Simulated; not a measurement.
# CoMn, LDA: a self-consistent calculation at fixed positions

Program: an electronic-structure code (development build), plane waves with its own PAW datasets. The cell is a known structure type with other elements put in, then strained and with its atoms displaced. It was generated, and needn't be a real material.

## Input

Lengths are in Å, energies in eV and positions fractional. Keys for the starting density, mixing and convergence are left out.

```yaml
crystal:
  lattice:
    - [2.875658, -0.033708, 0.011173]
    - [-0.033708, 2.837536, 0.010333]
    - [0.011173, 0.010333, 2.85925]
  atoms:
    - { symbol: Co, position: [0.507199, 0.499861, 0.527577], spin: 3, spin_axis: [0.88232, 0.46866, 0.04335] }
    - { symbol: Mn, position: [0.984389, 0.007325, 0.018274], spin: 4.5, spin_axis: [-0.99346, -0.0401, 0.10687] }
kpoints:
  mp_grid: { grid: [6, 6, 6], shift: [0.5, 0.0, 0.5] }
magnetization:
  noncollinear: true
  spin_orbit: false
scf:
  occupations: { method: fermi_dirac }
hamiltonian:
  pseudopotentials: { kind: paw }
  xc: lda
basis:
  ecutwfc: 420
```

## Result

- Free energy: -8903.7222 eV per cell, -4451.8611 eV per atom (its zero depends on the PAW datasets)
- Energy extrapolated to zero smearing: -8903.6908 eV per cell
- Valence electrons: 32
- k-points at the start of the run: 108
- Spin: spinor wavefunctions
- Total spin moment of the cell: about (-3.4, 1.9, 1.0) μB

Electrons near each atom are the smooth valence density's integral over a sphere (radii in Å: Co 1.39, Mn 1.40). The spheres may overlap, only waves up to 11 Å⁻¹ are summed, and the values aren't ionic charges. The spin moments are the program's own, under a smooth weight round each atom that overlaps its neighbours', so an atom can show some of a neighbour's spin and they needn't add up to the total.

| Atom | Electrons | Spin moment (x, y, z), μB |
|---|---|---|
| Co 1 | 16.90 | -1.11, 0.63, 0.34 |
| Mn 2 | 14.76 | -2.16, 1.22, 0.65 |

Long-wave Fourier components of the smooth valence density, as its integral over the cell times exp(-iG·r), in electrons:

| h k l | d, Å | Re | Im |
|---|---|---|---|
| 1 0 0 | 2.875 | -2.23 | 1.56 |
| 0 0 1 | 2.859 | -2.08 | 0.97 |
| 0 1 0 | 2.837 | -2.21 | -0.47 |
| 1 -1 0 | 2.044 | 17.2 | 0.65 |
| 1 0 1 | 2.035 | 17.0 | -2.22 |
| 0 1 1 | 2.021 | 16.9 | -2.85 |
| 1 0 -1 | 2.019 | 16.9 | 2.81 |
| 0 1 -1 | 2.006 | 16.8 | 2.17 |
| 1 1 0 | 1.996 | 16.9 | -0.04 |
| 1 -1 1 | 1.663 | -1.75 | 1.90 |
| 1 -1 -1 | 1.662 | -2.07 | 0.53 |
| 1 1 1 | 1.645 | -1.75 | 1.32 |
| 1 1 -1 | 1.628 | -1.94 | -0.03 |
| 2 0 0 | 1.438 | 11.4 | 0.34 |

This state isn't known to be the ground state.
